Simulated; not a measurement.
# B4Co3HfH2Lu, a composed functional: a self-consistent calculation at fixed positions

Program: an electronic-structure code (development build), plane waves with its own PAW datasets. The cell is a stack of two films. It was generated, and needn't be a real material.

## Input

Lengths are in Å, energies in eV and positions fractional. Keys for the starting density, mixing and convergence are left out.

```yaml
crystal:
  lattice:
    - [4.032421, 0.002747, -0.006122]
    - [-0.002138, -3.100228, 0.017839]
    - [-0.013604, -0.050931, 8.953538]
  atoms:
    - { symbol: B, position: [0.0928, 0.421549, 0.066312] }
    - { symbol: B, position: [0.573686, 0.447705, 0.263455] }
    - { symbol: Co, position: [0.327671, 0.956171, 0.174777] }
    - { symbol: Co, position: [0.558909, 0.886378, 0.449762] }
    - { symbol: Co, position: [0.803434, 0.932287, 0.18759] }
    - { symbol: Hf, position: [0.050188, 0.420139, 0.443104] }
    - { symbol: H, position: [0.462322, 0.376451, 0.929164] }
    - { symbol: H, position: [0.957806, 0.911395, 0.927906] }
    - { symbol: Lu, position: [0.975246, 0.368937, 0.732666] }
    - { symbol: B, position: [0.394101, 0.822224, 0.812626] }
    - { symbol: B, position: [0.435856, 0.915158, 0.627537] }
kpoints:
  mp_grid: { grid: [5, 6, 2], shift: [0.5, 0.5, 0.5] }
magnetization:
  spin_polarized: false
scf:
  occupations: { method: fermi_dirac }
  lower_state_search: "off"
hamiltonian:
  pseudopotentials: { kind: paw }
  xc: { exchange: rpbe, correlation: lda }
basis:
  ecutwfc: 420
```

## Result

- Free energy: -46793.7283 eV per cell, -4253.9753 eV per atom (its zero depends on the PAW datasets)
- Energy extrapolated to zero smearing: -46793.6030 eV per cell
- Valence electrons: 116
- k-points at the start of the run: 30
- Spin: not polarised

Electrons near each atom are the smooth valence density's integral over a sphere (radii in Å: B 1.15, Co 1.39, Hf 1.40, H 0.66, Lu 1.40). The spheres may overlap, only waves up to 11 Å⁻¹ are summed, and the values aren't ionic charges.

| Atom | Electrons |
|---|---|
| B 1 | 2.68 |
| B 2 | 3.35 |
| Co 3 | 18.11 |
| Co 4 | 17.74 |
| Co 5 | 18.07 |
| Hf 6 | 24.33 |
| H 7 | 0.56 |
| H 8 | 0.58 |
| Lu 9 | 23.24 |
| B 10 | 2.82 |
| B 11 | 3.52 |

Long-wave Fourier components of the smooth valence density, as its integral over the cell times exp(-iG·r), in electrons:

| h k l | d, Å | Re | Im |
|---|---|---|---|
| 0 0 1 | 8.953 | -24.4 | -18.3 |
| 0 0 2 | 4.476 | -12.5 | -4.72 |
| 1 0 0 | 4.032 | 20.2 | 0.59 |
| 1 0 -1 | 3.681 | -5.91 | -17.2 |
| 1 0 1 | 3.672 | -6.57 | 15.5 |
| 0 1 0 | 3.100 | 5.76 | -3.28 |
| 1 0 -2 | 3.001 | -10.4 | -6.99 |
| 1 0 2 | 2.992 | -10.3 | -3.64 |
| 0 0 3 | 2.984 | -33.5 | -33.2 |
| 0 1 1 | 2.940 | 32.2 | -23.1 |
| 0 1 -1 | 2.919 | -2.85 | 31.1 |
| 0 1 2 | 2.562 | -3.27 | -12.3 |
| 0 1 -2 | 2.535 | -10.1 | 23.5 |
| 1 -1 0 | 2.459 | -27.8 | 30.4 |

This state isn't known to be the ground state.
